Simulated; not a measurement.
# Lu3SiGa2Ir3, a composed functional: a self-consistent calculation at fixed positions

Program: an electronic-structure code (development build), plane waves with its own PAW datasets. The cell is a known structure type with other elements put in, then strained and with its atoms displaced. It was generated, and needn't be a real material.

## Input

Lengths are in Å, energies in eV and positions fractional. Keys for the starting density, mixing and convergence are left out.

```yaml
crystal:
  lattice:
    - [3.500339, 6.014098, 0.020119]
    - [-3.438943, 5.978651, 0.005714]
    - [0.00879, 0.009102, 4.276656]
  atoms:
    - { symbol: Lu, position: [0.554519, 0.451341, 0.48844] }
    - { symbol: Lu, position: [0.441707, 0.990258, 0.489072] }
    - { symbol: Lu, position: [0.999482, 0.565848, 0.493968] }
    - { symbol: Si, position: [0.996276, 0.025695, 0.50374] }
    - { symbol: Ga, position: [0.321243, 0.336577, 0.998313] }
    - { symbol: Ga, position: [0.673116, 0.674835, 0.99432] }
    - { symbol: Ir, position: [0.234409, 0.740526, 0.010388] }
    - { symbol: Ir, position: [0.746823, 0.016933, 0.005911] }
    - { symbol: Ir, position: [0.982223, 0.245917, 0.996408] }
kpoints:
  mp_grid: { grid: [3, 3, 4], shift: [0.5, 0.5, 0.5] }
magnetization:
  spin_polarized: false
scf:
  occupations: { method: fermi_dirac, width: 0.0445 }
  lower_state_search: "off"
hamiltonian:
  pseudopotentials: { kind: paw }
  xc:
    exchange: { pbe: { weight: 1.0, kappa: 0.933, mu: 0.1587 } }
    correlation: { pbe: { weight: 1.0, beta: 0.0406 } }
basis:
  ecutwfc: 420
```

## Result

- Free energy: -87753.2832 eV per cell, -9750.3648 eV per atom (its zero depends on the PAW datasets)
- Energy extrapolated to zero smearing: -87753.2634 eV per cell
- Valence electrons: 156
- k-points at the start of the run: 18
- Spin: not polarised

Electrons near each atom are the smooth valence density's integral over a sphere (radii in Å: Lu 1.40, Si 1.40, Ga 1.40, Ir 1.40). The spheres may overlap, only waves up to 11 Å⁻¹ are summed, and the values aren't ionic charges.

| Atom | Electrons |
|---|---|
| Lu 1 | 22.87 |
| Lu 2 | 22.85 |
| Lu 3 | 22.83 |
| Si 4 | 3.28 |
| Ga 5 | 12.30 |
| Ga 6 | 12.27 |
| Ir 7 | 15.82 |
| Ir 8 | 15.84 |
| Ir 9 | 15.89 |

Long-wave Fourier components of the smooth valence density, as its integral over the cell times exp(-iG·r), in electrons:

| h k l | d, Å | Re | Im |
|---|---|---|---|
| 1 0 0 | 6.033 | -11.3 | 1.20 |
| 1 1 0 | 5.996 | -10.8 | 1.06 |
| 0 1 0 | 5.980 | -13.8 | 1.98 |
| 0 0 1 | 4.277 | -2.56 | -4.14 |
| 1 0 1 | 3.498 | 17.4 | 3.27 |
| 1 1 1 | 3.489 | 17.2 | 2.74 |
| 0 1 -1 | 3.481 | 15.3 | -3.82 |
| 1 0 -1 | 3.479 | 18.5 | -0.32 |
| 2 1 0 | 3.479 | -6.05 | 5.91 |
| 0 1 1 | 3.476 | 16.6 | -3.58 |
| 1 1 -1 | 3.475 | 15.8 | 3.74 |
| 1 -1 0 | 3.470 | -12.6 | -0.76 |
| 1 2 0 | 3.449 | -12.3 | -8.33 |
| 2 0 0 | 3.016 | 23.4 | 0.20 |

This state isn't known to be the ground state.
